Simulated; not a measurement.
# BiRb2Cl6Na, Hartree-Fock: a self-consistent calculation at fixed positions

Program: an electronic-structure code (development build), plane waves with its own PAW datasets. The cell is a known structure type with other elements put in, then strained and with its atoms displaced. It was generated, and needn't be a real material.

## Input

Lengths are in Å, energies in eV and positions fractional. Keys for the starting density, mixing and convergence are left out.

```yaml
crystal:
  lattice:
    - [-0.016165, 5.24021, 5.266754]
    - [5.191805, 0.002164, 5.248425]
    - [5.20816, 5.238236, -0.014191]
  atoms:
    - { symbol: Bi, position: [0.516418, 0.508098, 0.515255] }
    - { symbol: Rb, position: [0.205982, 0.294967, 0.2886] }
    - { symbol: Rb, position: [0.701914, 0.747211, 0.795395] }
    - { symbol: Cl, position: [0.736657, 0.246065, 0.266314] }
    - { symbol: Cl, position: [0.246241, 0.768693, 0.251785] }
    - { symbol: Cl, position: [0.297704, 0.731263, 0.730706] }
    - { symbol: Cl, position: [0.758357, 0.252038, 0.738757] }
    - { symbol: Cl, position: [0.268117, 0.266856, 0.792817] }
    - { symbol: Cl, position: [0.747056, 0.75147, 0.214468] }
    - { symbol: Na, position: [0.049914, 0.97833, 0.94505] }
kpoints:
  mp_grid: { grid: [2, 2, 2], shift: [0, 0, 0] }
magnetization:
  spin_polarized: false
scf:
  occupations: { method: fermi_dirac }
hamiltonian:
  pseudopotentials: { kind: paw }
  xc: hf
basis:
  ecutwfc: 420
```

## Result

The hybrid ran on the mesh above. Its free energy and density were then corrected to a 3×3×3 mesh, by adding the change that a PBE run showed between the two meshes.

- Free energy: -26596.0835 eV per cell, -2659.6084 eV per atom (its zero depends on the PAW datasets)
- Valence electrons: 84
- k-points at the start of the run: 8
- Spin: not polarised

Electrons near each atom are the smooth valence density's integral over a sphere (radii in Å: Bi 1.40, Rb 1.40, Cl 1.28, Na 1.40). The spheres may overlap, only waves up to 11 Å⁻¹ are summed, and the values aren't ionic charges.

| Atom | Electrons |
|---|---|
| Bi 1 | 12.75 |
| Rb 2 | 7.43 |
| Rb 3 | 7.44 |
| Cl 4 | 6.30 |
| Cl 5 | 6.30 |
| Cl 6 | 6.46 |
| Cl 7 | 6.36 |
| Cl 8 | 6.32 |
| Cl 9 | 6.33 |
| Na 10 | 8.36 |

Long-wave Fourier components of the smooth valence density, as its integral over the cell times exp(-iG·r), in electrons:

| h k l | d, Å | Re | Im |
|---|---|---|---|
| 1 0 0 | 6.061 | -7.24 | -0.95 |
| 0 0 1 | 6.058 | -3.10 | 3.41 |
| 1 1 1 | 6.036 | -6.40 | 4.36 |
| 0 1 0 | 6.033 | -6.74 | 1.86 |
| 1 1 0 | 5.265 | 17.6 | -5.28 |
| 1 0 1 | 5.238 | 16.6 | -4.43 |
| 0 1 1 | 5.208 | 17.2 | 4.81 |
| 2 1 1 | 3.715 | 17.5 | -1.53 |
| 1 0 -1 | 3.714 | 15.3 | 1.85 |
| 0 1 -1 | 3.712 | 17.5 | 2.04 |
| 1 1 2 | 3.693 | 13.9 | -4.14 |
| 1 -1 0 | 3.693 | 16.4 | 1.81 |
| 1 2 1 | 3.691 | 17.1 | -2.84 |
| 2 1 0 | 3.176 | -1.53 | -0.32 |

This state isn't known to be the ground state.
